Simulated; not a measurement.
# Tl2CdGeSe4, RPBE: a self-consistent calculation at fixed positions

Program: an electronic-structure code (development build), plane waves with its own PAW datasets. The cell is a known structure type with other elements put in, then strained and with its atoms displaced. It was generated, and needn't be a real material.

## Input

Lengths are in Å, energies in eV and positions fractional. Keys for the starting density, mixing and convergence are left out.

```yaml
crystal:
  lattice:
    - [-3.795073, 3.979528, 3.375519]
    - [3.796026, -3.836898, 3.207719]
    - [3.9199, 3.961726, -3.20659]
  atoms:
    - { symbol: Tl, position: [0.498853, 0.998485, 0.490427] }
    - { symbol: Tl, position: [0.029839, 0.516546, 0.519659] }
    - { symbol: Cd, position: [0.457109, 0.467572, 0.997857] }
    - { symbol: Ge, position: [0.019072, 0.059655, 0.022603] }
    - { symbol: Se, position: [0.928938, 0.920781, 0.381687] }
    - { symbol: Se, position: [0.054078, 0.371173, 0.015378] }
    - { symbol: Se, position: [0.507155, 0.510853, 0.607071] }
    - { symbol: Se, position: [0.322673, 0.988859, 0.950841] }
kpoints:
  mp_grid: { grid: [4, 4, 3], shift: [0.0, 0.0, 0.5] }
magnetization:
  spin_polarized: false
scf:
  occupations: { method: fermi_dirac }
  lower_state_search: "off"
hamiltonian:
  pseudopotentials: { kind: paw }
  xc: rpbe
basis:
  ecutwfc: 420
```

## Result

- Free energy: -57380.6714 eV per cell, -7172.5839 eV per atom (its zero depends on the PAW datasets)
- Energy extrapolated to zero smearing: -57380.6550 eV per cell
- Valence electrons: 124
- k-points at the start of the run: 26
- Spin: not polarised

Electrons near each atom are the smooth valence density's integral over a sphere (radii in Å: Tl 1.40, Cd 1.40, Ge 1.40, Se 1.40). The spheres may overlap, only waves up to 11 Å⁻¹ are summed, and the values aren't ionic charges.

| Atom | Electrons |
|---|---|
| Tl 1 | 11.19 |
| Tl 2 | 11.27 |
| Cd 3 | 18.83 |
| Ge 4 | 13.68 |
| Se 5 | 14.85 |
| Se 6 | 15.74 |
| Se 7 | 14.91 |
| Se 8 | 15.12 |

Long-wave Fourier components of the smooth valence density, as its integral over the cell times exp(-iG·r), in electrons:

| h k l | d, Å | Re | Im |
|---|---|---|---|
| 0 0 1 | 5.620 | 14.6 | 1.35 |
| 1 -1 0 | 5.444 | 23.7 | 5.32 |
| 1 0 0 | 5.174 | 0.75 | -18.4 |
| 1 0 -1 | 5.007 | -2.82 | -5.01 |
| 0 1 0 | 5.003 | -2.99 | -8.09 |
| 0 1 -1 | 4.960 | -2.22 | -8.06 |
| 1 -1 1 | 3.966 | 17.3 | 0.41 |
| 1 -1 -1 | 3.857 | 8.89 | 8.05 |
| 1 1 -1 | 3.289 | -1.04 | -22.3 |
| 1 0 1 | 3.192 | 9.50 | -37.7 |
| 2 -1 0 | 3.127 | -11.1 | 23.8 |
| 0 1 1 | 3.123 | 1.47 | -31.3 |
| 0 1 -2 | 3.091 | 2.62 | -40.2 |
| 1 0 -2 | 3.075 | 0.27 | -27.7 |

This state isn't known to be the ground state.
